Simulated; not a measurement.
# Tm3Sn4Nb4, PBE: a self-consistent calculation at fixed positions

Program: an electronic-structure code (development build), plane waves with its own PAW datasets. The cell is disordered. It was generated, and needn't be a real material.

## Input

Lengths are in Å, energies in eV and positions fractional. Keys for the starting density, mixing and convergence are left out.

```yaml
crystal:
  lattice:
    - [6.421209, -0.959041, -0.480222]
    - [-1.239622, 5.95911, -0.033975]
    - [0.692467, 0.617892, 6.668492]
  atoms:
    - { symbol: Tm, position: [0.299378, 0.962969, 0.653217] }
    - { symbol: Tm, position: [0.637335, 0.809135, 0.409268] }
    - { symbol: Sn, position: [0.771037, 0.16413, 0.089865] }
    - { symbol: Sn, position: [0.963142, 0.130077, 0.767237] }
    - { symbol: Nb, position: [0.119386, 0.744175, 0.226818] }
    - { symbol: Nb, position: [0.486456, 0.740449, 0.986312] }
    - { symbol: Nb, position: [0.876726, 0.652411, 0.868547] }
    - { symbol: Nb, position: [0.168701, 0.229142, 0.242326] }
    - { symbol: Sn, position: [0.211392, 0.494268, 0.554967] }
    - { symbol: Sn, position: [0.470105, 0.29506, 0.942226] }
    - { symbol: Tm, position: [0.746975, 0.349123, 0.496203] }
kpoints:
  mp_grid: { grid: [3, 3, 3], shift: [0.0, 0.5, 0.0] }
magnetization:
  spin_polarized: false
scf:
  occupations: { method: fermi_dirac }
  lower_state_search: "off"
hamiltonian:
  pseudopotentials: { kind: paw }
  xc: pbe
basis:
  ecutwfc: 420
```

## Result

- Free energy: -81033.0839 eV per cell, -7366.6440 eV per atom (its zero depends on the PAW datasets)
- Energy extrapolated to zero smearing: -81032.4993 eV per cell
- Valence electrons: 177
- k-points at the start of the run: 14
- Spin: not polarised

Electrons near each atom are the smooth valence density's integral over a sphere (radii in Å: Tm 1.40, Sn 1.40, Nb 1.40). The spheres may overlap, only waves up to 11 Å⁻¹ are summed, and the values aren't ionic charges.

| Atom | Electrons |
|---|---|
| Tm 1 | 21.17 |
| Tm 2 | 21.04 |
| Sn 3 | 12.75 |
| Sn 4 | 12.62 |
| Nb 5 | 11.24 |
| Nb 6 | 11.33 |
| Nb 7 | 11.31 |
| Nb 8 | 11.31 |
| Sn 9 | 12.65 |
| Sn 10 | 12.62 |
| Tm 11 | 21.10 |

Long-wave Fourier components of the smooth valence density, as its integral over the cell times exp(-iG·r), in electrons:

| h k l | d, Å | Re | Im |
|---|---|---|---|
| 0 0 1 | 6.714 | -17.8 | 6.42 |
| 1 0 0 | 6.106 | -5.41 | 7.01 |
| 0 1 0 | 5.699 | 8.56 | -3.78 |
| 1 -1 0 | 5.150 | -13.5 | 3.29 |
| 1 0 1 | 4.608 | 11.3 | 0.14 |
| 0 1 1 | 4.510 | 8.75 | 2.23 |
| 1 0 -1 | 4.432 | -10.5 | -2.51 |
| 0 1 -1 | 4.196 | -2.54 | -10.4 |
| 1 -1 -1 | 4.153 | -5.50 | -0.34 |
| 1 -1 1 | 4.023 | 31.7 | -5.86 |
| 1 1 0 | 3.592 | 3.40 | -21.2 |
| 0 0 2 | 3.357 | 18.5 | 0.30 |
| 1 1 1 | 3.262 | 19.2 | 25.7 |
| 2 -1 0 | 3.190 | -13.0 | -7.55 |

This state isn't known to be the ground state.
